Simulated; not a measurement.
# O2S2La2Cu2, r2SCAN: a self-consistent calculation at fixed positions

Program: an electronic-structure code (development build), plane waves with its own PAW datasets. The cell matches entry 1532334 of the Crystallography Open Database, at 1.000 times its volume per atom.

## Input

Lengths are in Å, energies in eV and positions fractional. Keys for the starting density, mixing and convergence are left out.

```yaml
crystal:
  lattice:
    - [3.99563813, 0.0, 0.0]
    - [0.0, 3.99563813, 0.0]
    - [0.0, 0.0, 8.51612588]
  atoms:
    - { symbol: O, position: [0.25, 0.75, 0.0] }
    - { symbol: O, position: [0.75, 0.25, 0.0] }
    - { symbol: S, position: [0.25, 0.25, 0.661] }
    - { symbol: S, position: [0.75, 0.75, 0.339] }
    - { symbol: La, position: [0.25, 0.25, 0.1478] }
    - { symbol: La, position: [0.75, 0.75, 0.8522] }
    - { symbol: Cu, position: [0.25, 0.75, 0.5] }
    - { symbol: Cu, position: [0.75, 0.25, 0.5] }
kpoints:
  mp_grid: { grid: [5, 5, 2], shift: [0.0, 0.0, 0.5] }
magnetization:
  spin_polarized: false
scf:
  occupations: { method: fermi_dirac }
  lower_state_search: "off"
hamiltonian:
  pseudopotentials: { kind: paw }
  xc: r2scan
basis:
  ecutwfc: 500
```

## Result

- Free energy: -28753.5571 eV per cell, -3594.1946 eV per atom (its zero depends on the PAW datasets)
- Energy extrapolated to zero smearing: -28753.5571 eV per cell
- Valence electrons: 84
- k-points at the start of the run: 6
- Spin: not polarised

Electrons near each atom are the smooth valence density's integral over a sphere (radii in Å: O 0.95, S 1.32, La 1.40, Cu 1.40). The spheres may overlap, only waves up to 11 Å⁻¹ are summed, and the values aren't ionic charges.

| Atom | Electrons |
|---|---|
| O 1 | 5.76 |
| O 2 | 5.76 |
| S 3 | 5.47 |
| S 4 | 5.47 |
| La 5 | 8.29 |
| La 6 | 8.29 |
| Cu 7 | 18.56 |
| Cu 8 | 18.56 |

Long-wave Fourier components of the smooth valence density, as its integral over the cell times exp(-iG·r), in electrons:

| h k l | d, Å | Re | Im |
|---|---|---|---|
| 0 0 1 | 8.516 | -19.3 | 0.00 |
| 0 0 2 | 4.258 | 36.5 | 0.00 |
| 0 1 1 | 3.617 | -2.54 | 0.00 |
| 0 1 -1 | 3.617 | 2.54 | 0.00 |
| 1 0 1 | 3.617 | -2.54 | 0.00 |
| 1 0 -1 | 3.617 | 2.54 | 0.00 |
| 0 1 2 | 2.914 | -11.9 | 0.00 |
| 0 1 -2 | 2.914 | 11.9 | 0.00 |
| 1 0 2 | 2.914 | -11.9 | 0.00 |
| 1 0 -2 | 2.914 | 11.9 | 0.00 |
| 0 0 3 | 2.839 | -21.8 | 0.00 |
| 1 1 0 | 2.825 | 25.2 | 0.00 |
| 1 -1 0 | 2.825 | -25.2 | 0.00 |
| 1 1 1 | 2.682 | -20.9 | 0.00 |

This state isn't known to be the ground state.
